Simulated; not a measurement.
# Ba2Ti2O6, PBE +U: a self-consistent calculation at fixed positions

Program: an electronic-structure code (development build), plane waves with its own PAW datasets. The cell matches entry 9016084 of the Crystallography Open Database, at 1.020 times its volume per atom.

## Input

Lengths are in Å, energies in eV and positions fractional. Keys for the starting density, mixing and convergence are left out.

```yaml
crystal:
  lattice:
    - [-4.0110288, 0.0, 0.0]
    - [0.0, -2.85622581, 2.86503495]
    - [0.0, 5.71245162, 5.7300699]
  atoms:
    - { symbol: Ba, position: [0.0, 0.0, 0.0] }
    - { symbol: Ba, position: [0.0, 0.0, 0.5] }
    - { symbol: Ti, position: [0.5, 0.5079, 0.25395] }
    - { symbol: Ti, position: [0.5, 0.5079, 0.75395] }
    - { symbol: O, position: [0.0, 0.4921, 0.24605] }
    - { symbol: O, position: [0.0, 0.4921, 0.74605] }
    - { symbol: O, position: [0.5, 0.99371, 0.251255] }
    - { symbol: O, position: [0.5, 0.99371, 0.751255] }
    - { symbol: O, position: [0.5, 0.50251, 0.496855] }
    - { symbol: O, position: [0.5, 0.50251, 0.996855] }
kpoints:
  mp_grid: { grid: [5, 5, 3], shift: [0.5, 0.0, 0.0] }
magnetization:
  spin_polarized: true
scf:
  occupations: { method: fermi_dirac }
hamiltonian:
  pseudopotentials: { kind: paw }
  xc: pbe
  hubbard:
    projectors: all-electron-ortho-atomic
    sites: [{ species: Ti, l: d, u_eff: 2.09 }]
basis:
  ecutwfc: 420
```

## Result

- Free energy: -20315.4623 eV per cell, -2031.5462 eV per atom (its zero depends on the PAW datasets)
- Energy extrapolated to zero smearing: -20315.4623 eV per cell
- Valence electrons: 80
- k-points at the start of the run: 24
- Spin: collinear, with every site's spin moment under 0.01 μB

Electrons near each atom are the smooth valence density's integral over a sphere (radii in Å: Ba 1.40, Ti 1.40, O 0.95). The spheres may overlap, only waves up to 11 Å⁻¹ are summed, and the values aren't ionic charges.

| Atom | Electrons |
|---|---|
| Ba 1 | 7.44 |
| Ba 2 | 7.44 |
| Ti 3 | 11.54 |
| Ti 4 | 11.54 |
| O 5 | 5.70 |
| O 6 | 5.70 |
| O 7 | 5.70 |
| O 8 | 5.70 |
| O 9 | 5.70 |
| O 10 | 5.70 |

Long-wave Fourier components of the smooth valence density, as its integral over the cell times exp(-iG·r), in electrons:

| h k l | d, Å | Re | Im |
|---|---|---|---|
| 0 1 0 | 4.045 | -17.0 | 0.94 |
| 0 0 2 | 4.045 | -17.0 | 0.94 |
| 1 0 0 | 4.011 | -17.0 | 0.00 |
| 0 1 2 | 2.865 | 11.1 | -0.95 |
| 0 1 -2 | 2.856 | 11.2 | 0.00 |
| 1 0 2 | 2.848 | 11.1 | -1.62 |
| 1 0 -2 | 2.848 | 11.1 | 1.62 |
| 1 1 0 | 2.848 | 11.1 | -1.62 |
| 1 -1 0 | 2.848 | 11.1 | 1.62 |
| 1 1 2 | 2.331 | 14.4 | 2.25 |
| 1 -1 -2 | 2.331 | 14.4 | -2.25 |
| 1 1 -2 | 2.327 | 14.3 | 0.00 |
| 1 -1 2 | 2.327 | 14.3 | 0.00 |
| 0 2 0 | 2.023 | 30.0 | -0.03 |

This state isn't known to be the ground state.
